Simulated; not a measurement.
# Si6C6, PBE: a self-consistent calculation at fixed positions

Program: an electronic-structure code (development build), plane waves with its own PAW datasets. The cell is strained, with displaced atoms. It was generated, and needn't be a real material.

## Input

Lengths are in Å, energies in eV and positions fractional. Keys for the starting density, mixing and convergence are left out.

```yaml
crystal:
  lattice:
    - [3.102009, 0.032752, 0.012821]
    - [1.522619, -2.755797, 0.021824]
    - [-0.062994, 0.08738, -14.985464]
  atoms:
    - { symbol: Si, position: [0.847261, 0.341007, 0.126235] }
    - { symbol: Si, position: [0.185057, 0.60662, 0.644539] }
    - { symbol: Si, position: [0.437621, 0.099825, 0.492615] }
    - { symbol: Si, position: [0.55535, 0.909517, 0.969911] }
    - { symbol: Si, position: [0.140525, 0.710529, 0.310027] }
    - { symbol: Si, position: [0.914857, 0.317718, 0.810587] }
    - { symbol: C, position: [0.470286, 0.021026, 0.359132] }
    - { symbol: C, position: [0.401027, 0.094711, 0.867098] }
    - { symbol: C, position: [0.863663, 0.315913, 0.013653] }
    - { symbol: C, position: [0.168525, 0.643431, 0.518717] }
    - { symbol: C, position: [0.230297, 0.708519, 0.17951] }
    - { symbol: C, position: [0.79379, 0.338306, 0.691694] }
kpoints:
  mp_grid: { grid: [7, 6, 2], shift: [0.5, 0.5, 0.0] }
magnetization:
  spin_polarized: false
scf:
  occupations: { method: fermi_dirac }
  lower_state_search: "off"
hamiltonian:
  pseudopotentials: { kind: paw }
  xc: pbe
basis:
  ecutwfc: 420
```

## Result

- Free energy: -5315.4674 eV per cell, -442.9556 eV per atom (its zero depends on the PAW datasets)
- Energy extrapolated to zero smearing: -5315.4527 eV per cell
- Valence electrons: 48
- k-points at the start of the run: 42
- Spin: not polarised

Electrons near each atom are the smooth valence density's integral over a sphere (radii in Å: Si 1.40, C 1.06). The spheres may overlap, only waves up to 11 Å⁻¹ are summed, and the values aren't ionic charges.

| Atom | Electrons |
|---|---|
| Si 1 | 4.55 |
| Si 2 | 4.36 |
| Si 3 | 4.67 |
| Si 4 | 4.83 |
| Si 5 | 4.07 |
| Si 6 | 4.57 |
| C 7 | 4.02 |
| C 8 | 4.43 |
| C 9 | 4.35 |
| C 10 | 4.36 |
| C 11 | 3.99 |
| C 12 | 4.20 |

Long-wave Fourier components of the smooth valence density, as its integral over the cell times exp(-iG·r), in electrons:

| h k l | d, Å | Re | Im |
|---|---|---|---|
| 0 0 1 | 14.984 | 0.73 | 0.89 |
| 0 0 2 | 7.492 | 1.73 | 0.10 |
| 0 0 3 | 4.995 | 0.20 | 0.29 |
| 0 0 4 | 3.746 | -0.71 | 0.74 |
| 0 0 5 | 2.997 | -1.73 | 1.75 |
| 0 1 0 | 2.772 | -0.30 | -1.94 |
| 0 1 -1 | 2.731 | -3.82 | -2.28 |
| 1 0 0 | 2.731 | -0.21 | -2.46 |
| 0 1 1 | 2.720 | 5.15 | -4.58 |
| 1 0 -1 | 2.688 | 3.47 | 2.40 |
| 1 0 1 | 2.686 | -2.28 | 3.58 |
| 1 1 0 | 2.683 | 0.40 | -1.10 |
| 1 1 -1 | 2.647 | -1.71 | -3.88 |
| 1 1 1 | 2.635 | 2.25 | -5.50 |

This state isn't known to be the ground state.
